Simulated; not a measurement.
# Ca2In4P4, PBE: a self-consistent calculation at fixed positions

Program: an electronic-structure code (development build), plane waves with its own PAW datasets. The cell matches entry 2017323 of the Crystallography Open Database, at 1.036 times its volume per atom.

## Input

Lengths are in Å, energies in eV and positions fractional. Keys for the starting density, mixing and convergence are left out.

```yaml
crystal:
  lattice:
    - [2.035092, 3.524879, 0.0]
    - [-2.035092, 3.524879, 0.0]
    - [0.0, 0.0, 17.616552]
  atoms:
    - { symbol: Ca, position: [0.0, 0.0, 0.5] }
    - { symbol: Ca, position: [0.0, 0.0, 0.0] }
    - { symbol: In, position: [0.6667, 0.6666, 0.32934] }
    - { symbol: In, position: [0.3334, 0.3333, 0.82934] }
    - { symbol: In, position: [0.6667, 0.6666, 0.17066] }
    - { symbol: In, position: [0.3333, 0.3333, 0.67066] }
    - { symbol: P, position: [0.3333, 0.3334, 0.39679] }
    - { symbol: P, position: [0.6666, 0.6667, 0.89679] }
    - { symbol: P, position: [0.3333, 0.3334, 0.10321] }
    - { symbol: P, position: [0.6667, 0.6667, 0.60321] }
kpoints:
  mp_grid: { grid: [5, 5, 1], shift: [0.0, 0.0, 0.0] }
magnetization:
  spin_polarized: false
scf:
  occupations: { method: fermi_dirac, width: 0.0271 }
  lower_state_search: "off"
hamiltonian:
  pseudopotentials: { kind: paw }
  xc: pbe
basis:
  ecutwfc: 420
```

## Result

- Free energy: -29053.8798 eV per cell, -2905.3880 eV per atom (its zero depends on the PAW datasets)
- Energy extrapolated to zero smearing: -29053.8798 eV per cell
- Valence electrons: 92
- k-points at the start of the run: 9
- Spin: not polarised

Electrons near each atom are the smooth valence density's integral over a sphere (radii in Å: Ca 1.40, In 1.40, P 1.39). The spheres may overlap, only waves up to 11 Å⁻¹ are summed, and the values aren't ionic charges.

| Atom | Electrons |
|---|---|
| Ca 1 | 8.43 |
| Ca 2 | 8.43 |
| In 3 | 11.48 |
| In 4 | 11.48 |
| In 5 | 11.48 |
| In 6 | 11.48 |
| P 7 | 4.54 |
| P 8 | 4.54 |
| P 9 | 4.54 |
| P 10 | 4.54 |

Long-wave Fourier components of the smooth valence density, as its integral over the cell times exp(-iG·r), in electrons:

| h k l | d, Å | Re | Im |
|---|---|---|---|
| 0 0 2 | 8.808 | -3.05 | 0.00 |
| 0 0 4 | 4.404 | -12.3 | 0.00 |
| 0 1 0 | 3.525 | -9.60 | 0.00 |
| 1 0 0 | 3.525 | -9.59 | 0.00 |
| 1 1 0 | 3.525 | -9.59 | 0.00 |
| 0 1 1 | 3.456 | 20.7 | 0.01 |
| 0 1 -1 | 3.456 | -20.7 | -0.01 |
| 1 0 1 | 3.456 | 20.7 | 0.00 |
| 1 0 -1 | 3.456 | -20.7 | 0.01 |
| 1 1 1 | 3.456 | -20.7 | 0.00 |
| 1 1 -1 | 3.456 | 20.7 | 0.01 |
| 0 1 2 | 3.273 | 19.7 | 0.00 |
| 0 1 -2 | 3.273 | 19.7 | 0.00 |
| 1 0 2 | 3.273 | 19.7 | -0.01 |

This state isn't known to be the ground state.
